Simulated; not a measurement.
# Fe2TiSn, r2SCAN: a self-consistent calculation at fixed positions

Program: an electronic-structure code (development build), plane waves with its own PAW datasets. The cell is strained, with displaced atoms. It was generated, and needn't be a real material.

## Input

Lengths are in Å, energies in eV and positions fractional. Keys for the starting density, mixing and convergence are left out.

```yaml
crystal:
  lattice:
    - [-0.059365, 3.09156, 3.031444]
    - [3.101806, 0.039625, 2.932454]
    - [3.141682, 3.032447, -0.000251]
  atoms:
    - { symbol: Fe, position: [0.210674, 0.274794, 0.27025] }
    - { symbol: Fe, position: [0.777776, 0.70445, 0.742088] }
    - { symbol: Ti, position: [0.517613, 0.500781, 0.458952] }
    - { symbol: Sn, position: [0.953813, 0.007479, 0.979316] }
kpoints:
  mp_grid: { grid: [5, 5, 5], shift: [0.0, 0.0, 0.0] }
magnetization:
  spin_polarized: false
scf:
  occupations: { method: tetrahedron }
  lower_state_search: "off"
hamiltonian:
  pseudopotentials: { kind: paw }
  xc: r2scan
basis:
  ecutwfc: 500
```

## Result

- Free energy: -17514.1721 eV per cell, -4378.5430 eV per atom (its zero depends on the PAW datasets)
- Valence electrons: 58
- k-points at the start of the run: 63
- Spin: not polarised

Electrons near each atom are the smooth valence density's integral over a sphere (radii in Å: Fe 1.40, Ti 1.40, Sn 1.40). The spheres may overlap, only waves up to 11 Å⁻¹ are summed, and the values aren't ionic charges.

| Atom | Electrons |
|---|---|
| Fe 1 | 15.95 |
| Fe 2 | 15.98 |
| Ti 3 | 11.07 |
| Sn 4 | 12.69 |

Long-wave Fourier components of the smooth valence density, as the integral over the cell of the density times exp(-iG·r), in electrons:

| h k l | d, Å | Re | Im |
|---|---|---|---|
| 1 0 0 | 3.614 | 6.11 | 3.83 |
| 1 1 1 | 3.523 | 3.01 | 2.37 |
| 0 0 1 | 3.519 | -0.96 | -0.81 |
| 0 1 0 | 3.458 | -4.44 | -0.74 |
| 0 1 1 | 3.150 | -6.72 | 2.04 |
| 1 0 1 | 3.041 | -8.19 | 4.55 |
| 1 1 0 | 2.980 | -7.71 | -1.23 |
| 1 0 -1 | 2.200 | 28.2 | 0.34 |
| 1 -1 0 | 2.194 | 27.4 | 0.90 |
| 1 1 2 | 2.182 | 27.9 | 5.29 |
| 2 1 1 | 2.164 | 27.6 | 5.49 |
| 1 2 1 | 2.131 | 27.2 | 4.67 |
| 0 1 -1 | 2.094 | 27.6 | -0.47 |
| 1 -1 -1 | 1.910 | -7.37 | 2.52 |

This state isn't known to be the ground state. Spin polarisation was switched off, and a magnetic state may lie much lower.
